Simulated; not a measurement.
# Al3Eu3Ge2Ni, PBE: a self-consistent calculation at fixed positions

Program: an electronic-structure code (development build), plane waves with its own PAW datasets. The cell is a known structure type with other elements put in, at an estimated volume. It was generated, and needn't be a real material.

## Input

Lengths are in Å, energies in eV and positions fractional. Keys for the starting density, mixing and convergence are left out.

```yaml
crystal:
  lattice:
    - [7.13087179, 0.0, 0.0]
    - [0.0, 7.13087179, 0.0]
    - [0.0, 0.0, 4.26583792]
  atoms:
    - { symbol: Al, position: [0.2268, 0.0, 0.5] }
    - { symbol: Al, position: [0.7732, 0.7732, 0.5] }
    - { symbol: Al, position: [0.0, 0.2268, 0.5] }
    - { symbol: Eu, position: [0.5963, 0.0, 0.0] }
    - { symbol: Eu, position: [0.4037, 0.4037, 0.0] }
    - { symbol: Eu, position: [0.0, 0.5963, 0.0] }
    - { symbol: Ge, position: [0.33333, 0.66667, 0.5] }
    - { symbol: Ge, position: [0.66667, 0.33333, 0.5] }
    - { symbol: Ni, position: [0.0, 0.0, 0.0] }
kpoints:
  mp_grid: { grid: [3, 3, 4], shift: [0.0, 0.0, 0.5] }
magnetization:
  spin_polarized: true
scf:
  occupations: { method: fermi_dirac, width: 0.0753 }
hamiltonian:
  pseudopotentials: { kind: paw }
  xc: pbe
basis:
  ecutwfc: 420
```

## Result

- Free energy: -42341.7526 eV per cell, -4704.6392 eV per atom (its zero depends on the PAW datasets)
- Energy extrapolated to zero smearing: -42341.6639 eV per cell
- Valence electrons: 106
- k-points at the start of the run: 8
- Spin: collinear
- Total spin moment of the cell: about 20.7 μB

Electrons near each atom are the smooth valence density's integral over a sphere (radii in Å: Al 1.40, Eu 1.40, Ge 1.40, Ni 1.38). The spheres may overlap, only waves up to 11 Å⁻¹ are summed, and the values aren't ionic charges. The spin moments are the program's own, from other spheres that don't overlap.

| Atom | Electrons | Spin moment, μB |
|---|---|---|
| Al 1 | 2.13 | 0.00 |
| Al 2 | 1.94 | 0.08 |
| Al 3 | 2.13 | 0.00 |
| Eu 4 | 14.86 | 6.66 |
| Eu 5 | 14.90 | 6.63 |
| Eu 6 | 14.86 | 6.66 |
| Ge 7 | 12.93 | -0.04 |
| Ge 8 | 12.93 | -0.04 |
| Ni 9 | 17.42 | -0.09 |

Long-wave Fourier components of the smooth valence density, as its integral over the cell times exp(-iG·r), in electrons:

| h k l | d, Å | Re | Im |
|---|---|---|---|
| 0 1 0 | 7.131 | -2.66 | 0.03 |
| 1 0 0 | 7.131 | -2.66 | 0.03 |
| 1 1 0 | 5.042 | 22.0 | 25.0 |
| 1 -1 0 | 5.042 | -2.31 | 0.00 |
| 0 0 1 | 4.266 | 25.9 | 0.00 |
| 0 1 1 | 3.661 | 17.0 | 0.08 |
| 0 1 -1 | 3.661 | 17.0 | 0.08 |
| 1 0 1 | 3.661 | 17.0 | 0.08 |
| 1 0 -1 | 3.661 | 17.0 | 0.08 |
| 0 2 0 | 3.565 | 22.1 | 0.02 |
| 2 0 0 | 3.565 | 22.1 | 0.02 |
| 1 1 1 | 3.257 | -19.0 | 22.7 |
| 1 1 -1 | 3.257 | -19.0 | 22.7 |
| 1 -1 1 | 3.257 | 16.7 | 0.00 |

This state isn't known to be the ground state.
